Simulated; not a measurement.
# Rb2Br6W, PBE0: a self-consistent calculation at fixed positions

Program: an electronic-structure code (development build), plane waves with its own PAW datasets. The cell matches entry 8104193 of the Crystallography Open Database, at 0.980 times its volume per atom.

## Input

Lengths are in Å, energies in eV and positions fractional. Keys for the starting density, mixing and convergence are left out.

```yaml
crystal:
  lattice:
    - [0.0, 5.210052, 5.210052]
    - [5.210052, 0.0, 5.210052]
    - [5.210052, 5.210052, 0.0]
  atoms:
    - { symbol: Rb, position: [0.25, 0.25, 0.25] }
    - { symbol: Rb, position: [0.75, 0.75, 0.75] }
    - { symbol: Br, position: [0.75979, 0.24021, 0.24021] }
    - { symbol: Br, position: [0.24021, 0.75979, 0.24021] }
    - { symbol: Br, position: [0.24021, 0.75979, 0.75979] }
    - { symbol: Br, position: [0.75979, 0.24021, 0.75979] }
    - { symbol: Br, position: [0.24021, 0.24021, 0.75979] }
    - { symbol: Br, position: [0.75979, 0.75979, 0.24021] }
    - { symbol: W, position: [0.0, 0.0, 0.0] }
kpoints:
  mp_grid: { grid: [2, 2, 2], shift: [0, 0, 0] }
magnetization:
  spin_polarized: false
scf:
  occupations: { method: fermi_dirac, width: 0.0822 }
hamiltonian:
  pseudopotentials: { kind: paw }
  xc: pbe0
basis:
  ecutwfc: 420
```

## Result

The hybrid ran on the mesh above. Its free energy and density were then corrected to a 3×3×3 mesh, by adding the change that a PBE run showed between the two meshes.

- Free energy: -33641.1915 eV per cell, -3737.9102 eV per atom (its zero depends on the PAW datasets)
- Valence electrons: 74
- k-points at the start of the run: 3
- Spin: not polarised

Electrons near each atom are the smooth valence density's integral over a sphere (radii in Å: Rb 1.40, Br 1.40, W 1.40). The spheres may overlap, only waves up to 11 Å⁻¹ are summed, and the values aren't ionic charges.

| Atom | Electrons |
|---|---|
| Rb 1 | 7.45 |
| Rb 2 | 7.45 |
| Br 3 | 6.16 |
| Br 4 | 6.16 |
| Br 5 | 6.16 |
| Br 6 | 6.16 |
| Br 7 | 6.16 |
| Br 8 | 6.16 |
| W 9 | 12.31 |

Long-wave Fourier components of the smooth valence density, as its integral over the cell times exp(-iG·r), in electrons:

| h k l | d, Å | Re | Im |
|---|---|---|---|
| 0 0 1 | 6.016 | 13.6 | 0.00 |
| 0 1 0 | 6.016 | 13.6 | 0.00 |
| 1 0 0 | 6.016 | 13.6 | 0.00 |
| 1 1 1 | 6.016 | 13.6 | 0.00 |
| 0 1 1 | 5.210 | 8.24 | 0.00 |
| 1 0 1 | 5.210 | 8.24 | 0.00 |
| 1 1 0 | 5.210 | 8.24 | 0.00 |
| 0 1 -1 | 3.684 | 11.3 | 0.00 |
| 1 0 -1 | 3.684 | 11.3 | 0.00 |
| 1 1 2 | 3.684 | 11.3 | 0.00 |
| 1 2 1 | 3.684 | 11.3 | 0.00 |
| 1 -1 0 | 3.684 | 11.3 | 0.00 |
| 2 1 1 | 3.684 | 11.3 | 0.00 |
| 0 1 2 | 3.142 | 7.19 | 0.00 |

This state isn't known to be the ground state.
